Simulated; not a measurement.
# Y2O4Cu2, r2SCAN: a self-consistent calculation at fixed positions

Program: an electronic-structure code (development build), plane waves with its own PAW datasets. The cell is a slab in vacuum. It was generated, and needn't be a real material.

## Input

Lengths are in Å, energies in eV and positions fractional. Keys for the starting density, mixing and convergence are left out.

```yaml
crystal:
  lattice:
    - [3.459332, 0.0, 0.0]
    - [1.744952, 3.071413, 0.0]
    - [0.0, 0.0, 26.59115861]
  atoms:
    - { symbol: "Y", position: [0.966435, 0.954638, 0.63492736], spin: 0.0 }
    - { symbol: "Y", position: [0.009472, 0.957614, 0.42603717], spin: 0.0 }
    - { symbol: O, position: [0.267751, 0.212877, 0.68034488], spin: 0.0 }
    - { symbol: O, position: [0.668808, 0.597791, 0.46167459], spin: 0.0 }
    - { symbol: O, position: [0.323999, 0.240725, 0.39327647], spin: 0.0 }
    - { symbol: O, position: [0.630169, 0.545436, 0.60263676], spin: 0.0 }
    - { symbol: Cu, position: [0.351683, 0.354949, 0.31965512], spin: 1.0 }
    - { symbol: Cu, position: [0.636338, 0.624634, 0.53195545], spin: 1.0 }
kpoints:
  mp_grid: { grid: [6, 6, 1], shift: [0.0, 0.5, 0.0] }
magnetization:
  spin_polarized: true
scf:
  occupations: { method: fermi_dirac }
hamiltonian:
  pseudopotentials: { kind: paw }
  xc: r2scan
efield:
  axis: 3
  dipole_correction: true
basis:
  ecutwfc: 500
```

## Result

- Free energy: -23261.6569 eV per cell, -2907.7071 eV per atom (its zero depends on the PAW datasets)
- Energy extrapolated to zero smearing: -23261.6164 eV per cell
- Valence electrons: 84
- k-points at the start of the run: 18
- Spin: collinear
- Total spin moment of the cell: about 0.5 μB

Electrons near each atom are the smooth valence density's integral over a sphere (radii in Å: Y 1.40, O 0.95, Cu 1.40). The spheres may overlap, only waves up to 11 Å⁻¹ are summed, and the values aren't ionic charges. The spin moments are the program's own, from other spheres that don't overlap.

| Atom | Electrons | Spin moment, μB |
|---|---|---|
| Y 1 | 9.25 | 0.00 |
| Y 2 | 9.27 | 0.00 |
| O 3 | 5.57 | 0.44 |
| O 4 | 5.80 | 0.00 |
| O 5 | 5.80 | 0.00 |
| O 6 | 5.82 | 0.03 |
| Cu 7 | 18.09 | 0.00 |
| Cu 8 | 18.75 | 0.01 |

Long-wave Fourier components of the smooth valence density, as its integral over the cell times exp(-iG·r), in electrons:

| h k l | d, Å | Re | Im |
|---|---|---|---|
| 0 0 1 | 26.591 | -61.2 | -6.19 |
| 0 0 2 | 13.296 | 14.6 | 3.36 |
| 0 0 3 | 8.864 | 14.8 | 5.59 |
| 0 0 4 | 6.648 | -9.89 | -9.47 |
| 0 0 5 | 5.318 | -9.41 | 3.42 |
| 0 0 6 | 4.432 | 14.0 | 4.30 |
| 0 0 7 | 3.799 | 1.07 | -1.66 |
| 0 0 8 | 3.324 | -15.7 | -12.5 |
| 0 1 0 | 3.071 | -15.9 | -3.41 |
| 0 1 1 | 3.051 | 0.43 | 0.99 |
| 0 1 -1 | 3.051 | 24.5 | -12.2 |
| 1 1 0 | 3.021 | -2.21 | -4.31 |
| 1 0 0 | 3.008 | -15.7 | -1.13 |
| 1 1 1 | 3.001 | 16.1 | 16.6 |

This state isn't known to be the ground state.
